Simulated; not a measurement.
# K2F5Cu2, r2SCAN +U: a self-consistent calculation at fixed positions

Program: an electronic-structure code (development build), plane waves with its own PAW datasets. The cell is a crystal's, with a point defect. It was generated, and needn't be a real material.

## Input

Lengths are in Å, energies in eV and positions fractional. Keys for the starting density, mixing and convergence are left out.

```yaml
crystal:
  lattice:
    - [-2.942619, 2.975408, 3.957958]
    - [2.953863, -2.966046, 3.959365]
    - [2.939997, 2.963424, -3.950963]
  atoms:
    - { symbol: K, position: [0.994104, 0.983345, 0.98584] }
    - { symbol: K, position: [0.505975, 0.506103, 0.019058] }
    - { symbol: F, position: [0.740985, 0.236432, 0.968511] }
    - { symbol: F, position: [0.273439, 0.770086, 0.042581] }
    - { symbol: F, position: [0.76322, 0.741347, 0.50317] }
    - { symbol: Cu, position: [0.501069, 0.010018, 0.497807], spin: 1.0 }
    - { symbol: Cu, position: [0.008272, 0.484419, 0.49996], spin: -1.0 }
    - { symbol: F, position: [0.727723, 0.244454, 0.496709] }
    - { symbol: F, position: [0.234352, 0.743959, 0.484019] }
kpoints:
  mp_grid: { grid: [4, 4, 4], shift: [0.5, 0.0, 0.0] }
magnetization:
  spin_polarized: true
scf:
  occupations: { method: gaussian, width: 0.0268 }
hamiltonian:
  pseudopotentials: { kind: paw }
  xc: r2scan
  hubbard:
    projectors: all-electron-ortho-atomic
    sites: [{ species: Cu, l: d, u_eff: 6.52 }]
total_charge: 2
basis:
  ecutwfc: 500
```

## Result

- Free energy: -20401.0514 eV per cell, -2266.7835 eV per atom (its zero depends on the PAW datasets)
- Energy extrapolated to zero smearing: -20401.0491 eV per cell
- Valence electrons: 89
- k-points at the start of the run: 32
- Spin: collinear
- Total spin moment of the cell: about 1.0 μB

Electrons near each atom are the smooth valence density's integral over a sphere (radii in Å: K 1.40, F 0.96, Cu 1.40). The spheres may overlap, only waves up to 11 Å⁻¹ are summed, and the values aren't ionic charges. The spin moments are the program's own, from other spheres that don't overlap.

| Atom | Electrons | Spin moment, μB |
|---|---|---|
| K 1 | 8.23 | 0.06 |
| K 2 | 8.22 | 0.06 |
| F 3 | 6.68 | 0.26 |
| F 4 | 6.70 | 0.25 |
| F 5 | 6.72 | 0.21 |
| Cu 6 | 18.65 | 0.85 |
| Cu 7 | 17.88 | -0.87 |
| F 8 | 6.70 | 0.06 |
| F 9 | 6.63 | 0.12 |

Long-wave Fourier components of the smooth valence density, as its integral over the cell times exp(-iG·r), in electrons:

| h k l | d, Å | Re | Im |
|---|---|---|---|
| 1 0 0 | 4.756 | -1.12 | 6.28 |
| 0 1 -1 | 4.745 | -1.70 | -4.05 |
| 0 1 0 | 4.734 | 1.05 | 4.75 |
| 1 0 -1 | 4.721 | 2.14 | -6.84 |
| 1 -1 0 | 4.185 | -37.7 | -0.57 |
| 0 0 1 | 4.181 | -25.7 | -1.48 |
| 1 1 -1 | 3.959 | 49.7 | -1.62 |
| 1 -1 1 | 2.969 | 33.0 | 1.47 |
| 1 -1 -1 | 2.947 | 32.9 | -0.89 |
| 1 1 0 | 2.880 | -2.63 | 1.81 |
| 0 2 -1 | 2.877 | -12.6 | 0.95 |
| 2 0 -1 | 2.875 | -13.1 | 3.69 |
| 1 1 -2 | 2.869 | -2.65 | 1.74 |
| 1 0 1 | 2.516 | -3.81 | -2.88 |

This state isn't known to be the ground state.
